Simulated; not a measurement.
# NiMnPd, PBEsol: a self-consistent calculation at fixed positions

Program: an electronic-structure code (development build), plane waves with its own PAW datasets. The cell is a known structure type with other elements put in, at an estimated volume. It was generated, and needn't be a real material.

## Input

Lengths are in Å, energies in eV and positions fractional. Keys for the starting density, mixing and convergence are left out.

```yaml
crystal:
  lattice:
    - [2.69982766, 0.0, 0.0]
    - [-1.34991383, 2.33811934, 0.0]
    - [0.0, 0.0, 6.61306587]
  atoms:
    - { symbol: Ni, position: [0.0, 0.0, 0.0], spin: 1.18, spin_axis: [0.76003, -0.40158, -0.51097] }
    - { symbol: Mn, position: [0.333333333, 0.666666667, 0.333333333], spin: 2.65, spin_axis: [0.16041, 0.7815, 0.60294] }
    - { symbol: Pd, position: [0.666666667, 0.333333333, 0.666666667] }
kpoints:
  mp_grid: { grid: [8, 8, 3], shift: [0.0, 0.0, 0.5] }
magnetization:
  noncollinear: true
  spin_orbit: false
scf:
  occupations: { method: fermi_dirac }
hamiltonian:
  pseudopotentials: { kind: paw }
  xc: pbesol
basis:
  ecutwfc: 420
```

## Result

The moments were held by a constraint that the input above leaves out: spin_locking {"lock_directions": true}.

- Free energy: -16579.7929 eV per cell, -5526.5976 eV per atom (its zero depends on the PAW datasets)
- Energy extrapolated to zero smearing: -16579.7121 eV per cell
- Valence electrons: 51
- k-points at the start of the run: 25
- Spin: spinor wavefunctions
- Total spin moment of the cell: about (0.6, 3.0, 2.3) μB

Electrons near each atom are the smooth valence density's integral over a sphere (radii in Å: Ni 1.38, Mn 1.40, Pd 1.40). The spheres may overlap, only waves up to 11 Å⁻¹ are summed, and the values aren't ionic charges. The spin moments are the program's own, under a smooth weight round each atom that overlaps its neighbours', so an atom can show some of a neighbour's spin and they needn't add up to the total.

| Atom | Electrons | Spin moment (x, y, z), μB |
|---|---|---|
| Ni 1 | 17.50 | 0.00, 0.02, 0.01 |
| Mn 2 | 14.42 | 0.53, 2.58, 1.99 |
| Pd 3 | 17.50 | 0.03, 0.15, 0.11 |

Long-wave Fourier components of the smooth valence density, as its integral over the cell times exp(-iG·r), in electrons:

| h k l | d, Å | Re | Im |
|---|---|---|---|
| 0 0 1 | 6.613 | 1.84 | 2.25 |
| 0 0 2 | 3.307 | 2.49 | -1.36 |
| 0 1 0 | 2.338 | 2.89 | -0.39 |
| 1 0 0 | 2.338 | 2.89 | 0.39 |
| 1 -1 0 | 2.338 | 2.89 | -0.39 |
| 0 1 1 | 2.204 | 27.9 | 0.00 |
| 0 1 -1 | 2.204 | 2.96 | 0.23 |
| 1 0 1 | 2.204 | 2.96 | -0.23 |
| 1 0 -1 | 2.204 | 27.9 | 0.00 |
| 1 -1 1 | 2.204 | 27.9 | 0.00 |
| 1 -1 -1 | 2.204 | 2.96 | 0.23 |
| 0 0 3 | 2.204 | 27.9 | 0.00 |
| 0 1 2 | 1.909 | 3.03 | -0.28 |
| 0 1 -2 | 1.909 | 24.0 | 0.00 |
